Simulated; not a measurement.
# GeAg2S4BaHo2Cl2O4H4, PBE: a self-consistent calculation at fixed positions

Program: an electronic-structure code (development build), plane waves with its own PAW datasets. The cell is a stack of two films. It was generated, and needn't be a real material.

## Input

Lengths are in Å, energies in eV and positions fractional. Keys for the starting density, mixing and convergence are left out.

```yaml
crystal:
  lattice:
    - [5.950058, -0.008877, -0.211013]
    - [-1.465277, -6.353506, -0.062052]
    - [-0.312241, 0.169115, 9.030802]
  atoms:
    - { symbol: Ge, position: [0.879769, 0.611924, 0.099634] }
    - { symbol: Ag, position: [0.376629, 0.6084, 0.356546] }
    - { symbol: Ag, position: [0.874438, 0.109042, 0.357201] }
    - { symbol: S, position: [0.722797, 0.456725, 0.291392] }
    - { symbol: S, position: [0.21777, 0.582229, 0.096117] }
    - { symbol: S, position: [0.226714, 0.95632, 0.42202] }
    - { symbol: S, position: [0.844685, 0.957744, 0.098443] }
    - { symbol: Ba, position: [0.375825, 0.111146, 0.101218] }
    - { symbol: Ho, position: [0.913344, 0.318337, 0.842001] }
    - { symbol: Ho, position: [0.33525, 0.090539, 0.642782] }
    - { symbol: Cl, position: [0.859551, 0.636045, 0.646269] }
    - { symbol: Cl, position: [0.392765, 0.776347, 0.839456] }
    - { symbol: O, position: [0.728439, 0.119286, 0.643927] }
    - { symbol: O, position: [0.517776, 0.294736, 0.840113] }
    - { symbol: H, position: [0.753971, 0.975472, 0.644514] }
    - { symbol: H, position: [0.495218, 0.433214, 0.838718] }
    - { symbol: O, position: [0.179134, 0.368824, 0.642081] }
    - { symbol: O, position: [0.071851, 0.039236, 0.841087] }
    - { symbol: H, position: [0.283279, 0.506208, 0.644441] }
    - { symbol: H, position: [0.964924, 0.903177, 0.839056] }
kpoints:
  mp_grid: { grid: [3, 3, 2], shift: [0.5, 0.5, 0.5] }
magnetization:
  spin_polarized: false
scf:
  occupations: { method: fermi_dirac }
  lower_state_search: "off"
hamiltonian:
  pseudopotentials: { kind: paw }
  xc: pbe
basis:
  ecutwfc: 420
```

## Result

- Free energy: -56171.5286 eV per cell, -2808.5764 eV per atom (its zero depends on the PAW datasets)
- Energy extrapolated to zero smearing: -56170.7979 eV per cell
- Valence electrons: 170
- k-points at the start of the run: 9
- Spin: not polarised

Electrons near each atom are the smooth valence density's integral over a sphere (radii in Å: Ge 1.40, Ag 1.40, S 1.32, Ba 1.40, Ho 1.40, Cl 1.28, O 0.95, H 0.66). The spheres may overlap, only waves up to 11 Å⁻¹ are summed, and the values aren't ionic charges.

| Atom | Electrons |
|---|---|
| Ge 1 | 13.36 |
| Ag 2 | 17.92 |
| Ag 3 | 17.91 |
| S 4 | 5.34 |
| S 5 | 5.51 |
| S 6 | 5.57 |
| S 7 | 5.33 |
| Ba 8 | 7.38 |
| Ho 9 | 18.94 |
| Ho 10 | 19.28 |
| Cl 11 | 6.18 |
| Cl 12 | 6.23 |
| O 13 | 5.82 |
| O 14 | 5.88 |
| H 15 | 1.02 |
| H 16 | 1.12 |
| O 17 | 5.82 |
| O 18 | 5.85 |
| H 19 | 1.05 |
| H 20 | 1.05 |

Long-wave Fourier components of the smooth valence density, as its integral over the cell times exp(-iG·r), in electrons:

| h k l | d, Å | Re | Im |
|---|---|---|---|
| 0 0 1 | 9.010 | -5.26 | 9.38 |
| 0 1 0 | 6.352 | 5.79 | -23.8 |
| 1 0 0 | 5.787 | 13.7 | -3.67 |
| 0 1 -1 | 5.284 | -42.0 | -7.12 |
| 0 1 1 | 5.104 | 13.2 | 14.7 |
| 1 0 -1 | 5.048 | 5.06 | 12.1 |
| 1 -1 0 | 4.856 | -10.2 | 4.84 |
| 1 0 1 | 4.708 | 21.9 | 14.9 |
| 0 0 2 | 4.505 | -22.2 | 9.34 |
| 1 -1 -1 | 4.340 | -23.6 | -2.90 |
| 1 -1 1 | 4.212 | 8.20 | -22.6 |
| 1 1 0 | 3.867 | 8.96 | -15.6 |
| 0 1 -2 | 3.740 | -6.12 | 19.1 |
| 1 0 -2 | 3.694 | 8.55 | -8.68 |

This state isn't known to be the ground state.
